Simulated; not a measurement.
# P8V2, PBE: a self-consistent calculation at fixed positions

Program: an electronic-structure code (development build), plane waves with its own PAW datasets. The cell matches entry 1536132 of the Crystallography Open Database, at 1.033 times its volume per atom.

## Input

Lengths are in Å, energies in eV and positions fractional. Keys for the starting density, mixing and convergence are left out.

```yaml
crystal:
  lattice:
    - [2.65848519, 5.55911041, 0.0]
    - [2.65848519, -5.55911041, 0.0]
    - [2.11747663, 0.0, -5.55384298]
  atoms:
    - { symbol: P, position: [0.49914, 0.05226, 0.8114] }
    - { symbol: P, position: [0.94774, 0.50086, 0.6886] }
    - { symbol: P, position: [0.50086, 0.94774, 0.1886] }
    - { symbol: P, position: [0.05226, 0.49914, 0.3114] }
    - { symbol: V, position: [0.06271, 0.93729, 0.75] }
    - { symbol: V, position: [0.93729, 0.06271, 0.25] }
    - { symbol: P, position: [0.36728, 0.18612, 0.322] }
    - { symbol: P, position: [0.81388, 0.63272, 0.178] }
    - { symbol: P, position: [0.63272, 0.81388, 0.678] }
    - { symbol: P, position: [0.18612, 0.36728, 0.822] }
kpoints:
  mp_grid: { grid: [4, 4, 3], shift: [0.5, 0.5, 0.0] }
magnetization:
  spin_polarized: true
scf:
  occupations: { method: fermi_dirac }
hamiltonian:
  pseudopotentials: { kind: paw }
  xc: pbe
basis:
  ecutwfc: 420
```

## Result

- Free energy: -11874.0161 eV per cell, -1187.4016 eV per atom (its zero depends on the PAW datasets)
- Energy extrapolated to zero smearing: -11873.9376 eV per cell
- Valence electrons: 66
- k-points at the start of the run: 16
- Spin: collinear, with every site's spin moment under 0.01 μB

Electrons near each atom are the smooth valence density's integral over a sphere (radii in Å: P 1.39, V 1.40). The spheres may overlap, only waves up to 11 Å⁻¹ are summed, and the values aren't ionic charges.

| Atom | Electrons |
|---|---|
| P 1 | 4.86 |
| P 2 | 4.86 |
| P 3 | 4.86 |
| P 4 | 4.86 |
| V 5 | 12.48 |
| V 6 | 12.48 |
| P 7 | 4.78 |
| P 8 | 4.78 |
| P 9 | 4.78 |
| P 10 | 4.78 |

Long-wave Fourier components of the smooth valence density, as its integral over the cell times exp(-iG·r), in electrons:

| h k l | d, Å | Re | Im |
|---|---|---|---|
| 1 -1 0 | 5.559 | 8.28 | 0.00 |
| 0 1 0 | 4.536 | 17.3 | 0.00 |
| 1 0 0 | 4.536 | 17.3 | 0.00 |
| 0 1 1 | 4.256 | -5.54 | 0.00 |
| 1 0 1 | 4.256 | 5.54 | 0.00 |
| 1 -1 1 | 3.929 | 8.42 | 0.00 |
| 1 -1 -1 | 3.929 | -8.42 | 0.00 |
| 0 1 -1 | 3.059 | 6.98 | 0.00 |
| 1 0 -1 | 3.059 | -6.98 | 0.00 |
| 1 -2 0 | 2.971 | 6.81 | 0.00 |
| 2 -1 0 | 2.971 | 6.81 | 0.00 |
| 1 -2 -1 | 2.888 | -21.6 | 0.00 |
| 2 -1 1 | 2.888 | 21.6 | 0.00 |
| 0 1 2 | 2.810 | -9.63 | 0.00 |

This state isn't known to be the ground state.
